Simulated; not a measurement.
# I6PdRb2, HSE06: a self-consistent calculation at fixed positions

Program: an electronic-structure code (development build), plane waves with its own PAW datasets. The cell is strained, with displaced atoms. It was generated, and needn't be a real material.

## Input

Lengths are in Å, energies in eV and positions fractional. Keys for the starting density, mixing and convergence are left out.

```yaml
crystal:
  lattice:
    - [0.002944, 5.759651, 5.761264]
    - [5.762885, -0.000846, 5.765054]
    - [5.760801, 5.761357, 0.001239]
  atoms:
    - { symbol: I, position: [0.716393, 0.289687, 0.232235] }
    - { symbol: I, position: [0.232159, 0.771374, 0.212784] }
    - { symbol: I, position: [0.206761, 0.784359, 0.772379] }
    - { symbol: I, position: [0.791362, 0.175369, 0.753315] }
    - { symbol: I, position: [0.220293, 0.254917, 0.760578] }
    - { symbol: I, position: [0.798281, 0.74163, 0.268881] }
    - { symbol: Pd, position: [0.013462, 0.024108, 0.989491] }
    - { symbol: Rb, position: [0.239124, 0.27551, 0.255291] }
    - { symbol: Rb, position: [0.721078, 0.779575, 0.766321] }
kpoints:
  mp_grid: { grid: [2, 2, 2], shift: [0, 0, 0] }
magnetization:
  spin_polarized: false
scf:
  occupations: { method: fermi_dirac }
hamiltonian:
  pseudopotentials: { kind: paw }
  xc: hse06
basis:
  ecutwfc: 420
```

## Result

The hybrid ran on the mesh above. Its free energy and density were then corrected to a 3×3×3 mesh, by adding the change that a PBE run showed between the two meshes.

- Free energy: -58626.6253 eV per cell, -6514.0695 eV per atom (its zero depends on the PAW datasets)
- Valence electrons: 138
- k-points at the start of the run: 8
- Spin: not polarised

Electrons near each atom are the smooth valence density's integral over a sphere (radii in Å: I 1.40, Pd 1.40, Rb 1.40). The spheres may overlap, only waves up to 11 Å⁻¹ are summed, and the values aren't ionic charges.

| Atom | Electrons |
|---|---|
| I 1 | 15.05 |
| I 2 | 15.12 |
| I 3 | 15.07 |
| I 4 | 15.09 |
| I 5 | 15.12 |
| I 6 | 15.06 |
| Pd 7 | 17.31 |
| Rb 8 | 7.43 |
| Rb 9 | 7.44 |

Long-wave Fourier components of the smooth valence density, as its integral over the cell times exp(-iG·r), in electrons:

| h k l | d, Å | Re | Im |
|---|---|---|---|
| 0 1 0 | 6.655 | 23.3 | -0.91 |
| 1 1 1 | 6.654 | 25.7 | -3.69 |
| 0 0 1 | 6.652 | 23.6 | 1.37 |
| 1 0 0 | 6.649 | 29.1 | -1.98 |
| 1 1 0 | 5.763 | 30.7 | 1.25 |
| 1 0 1 | 5.761 | 30.0 | 0.30 |
| 0 1 1 | 5.760 | 30.6 | 14.4 |
| 1 2 1 | 4.076 | -2.58 | 10.1 |
| 0 1 -1 | 4.075 | 1.09 | -13.5 |
| 1 1 2 | 4.074 | 0.08 | -16.1 |
| 2 1 1 | 4.073 | 2.54 | 3.70 |
| 1 -1 0 | 4.073 | 4.52 | -3.63 |
| 1 0 -1 | 4.072 | 0.71 | -11.6 |
| 1 2 0 | 3.476 | 16.0 | -2.11 |

This state isn't known to be the ground state.
